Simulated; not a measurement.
# Bi2HO3Br2Sr2, r2SCAN: a self-consistent calculation at fixed positions

Program: an electronic-structure code (development build), plane waves with its own PAW datasets. The cell is a crystal's, with a point defect. It was generated, and needn't be a real material.

## Input

Lengths are in Å, energies in eV and positions fractional. Keys for the starting density, mixing and convergence are left out.

```yaml
crystal:
  lattice:
    - [5.812328, 0.013453, 0.06365]
    - [2.891207, -6.240952, 0.094646]
    - [-0.062308, 0.055314, -5.752653]
  atoms:
    - { symbol: Bi, position: [0.102229, 0.820655, 0.744279] }
    - { symbol: Bi, position: [0.916114, 0.159424, 0.25577] }
    - { symbol: H, position: [0.259196, 0.993473, 0.002971] }
    - { symbol: O, position: [0.751209, 0.999018, 0.49622] }
    - { symbol: O, position: [0.741701, 0.013745, 0.015088] }
    - { symbol: O, position: [0.260642, 5.6e-05, 0.491712] }
    - { symbol: Br, position: [0.764457, 0.508852, 0.746815] }
    - { symbol: Br, position: [0.249561, 0.486259, 0.249408] }
    - { symbol: Sr, position: [0.397313, 0.205225, 0.731765] }
    - { symbol: Sr, position: [0.604606, 0.799205, 0.266795] }
kpoints:
  mp_grid: { grid: [4, 3, 3], shift: [0.5, 0.0, 0.0] }
magnetization:
  spin_polarized: false
scf:
  occupations: { method: fermi_dirac }
  lower_state_search: "off"
hamiltonian:
  pseudopotentials: { kind: paw }
  xc: r2scan
basis:
  ecutwfc: 500
```

## Result

- Free energy: -39247.7681 eV per cell, -3924.7768 eV per atom (its zero depends on the PAW datasets)
- Energy extrapolated to zero smearing: -39247.7077 eV per cell
- Valence electrons: 83
- k-points at the start of the run: 18
- Spin: not polarised

Electrons near each atom are the smooth valence density's integral over a sphere (radii in Å: Bi 1.40, H 0.66, O 0.95, Br 1.40, Sr 1.40). The spheres may overlap, only waves up to 11 Å⁻¹ are summed, and the values aren't ionic charges.

| Atom | Electrons |
|---|---|
| Bi 1 | 12.61 |
| Bi 2 | 12.74 |
| H 3 | 0.63 |
| O 4 | 5.69 |
| O 5 | 5.65 |
| O 6 | 5.70 |
| Br 7 | 6.11 |
| Br 8 | 6.11 |
| Sr 9 | 8.12 |
| Sr 10 | 8.17 |

Long-wave Fourier components of the smooth valence density, as its integral over the cell times exp(-iG·r), in electrons:

| h k l | d, Å | Re | Im |
|---|---|---|---|
| 0 1 0 | 6.247 | 23.3 | 0.08 |
| 0 0 1 | 5.751 | -7.40 | -0.99 |
| 1 0 0 | 5.279 | 7.54 | 3.60 |
| 1 1 0 | 5.259 | 7.28 | 5.07 |
| 0 1 -1 | 4.273 | 1.54 | 1.81 |
| 0 1 1 | 4.190 | -11.7 | -2.65 |
| 1 1 -1 | 3.936 | 8.44 | 4.44 |
| 1 0 -1 | 3.912 | -9.55 | 4.48 |
| 1 0 1 | 3.867 | 10.5 | 4.02 |
| 1 1 1 | 3.828 | -6.38 | 4.23 |
| 1 -1 0 | 3.393 | 1.33 | 4.21 |
| 1 2 0 | 3.377 | 5.29 | 3.81 |
| 0 2 0 | 3.123 | 4.12 | -1.38 |
| 1 2 -1 | 2.949 | 29.8 | 4.20 |

This state isn't known to be the ground state.
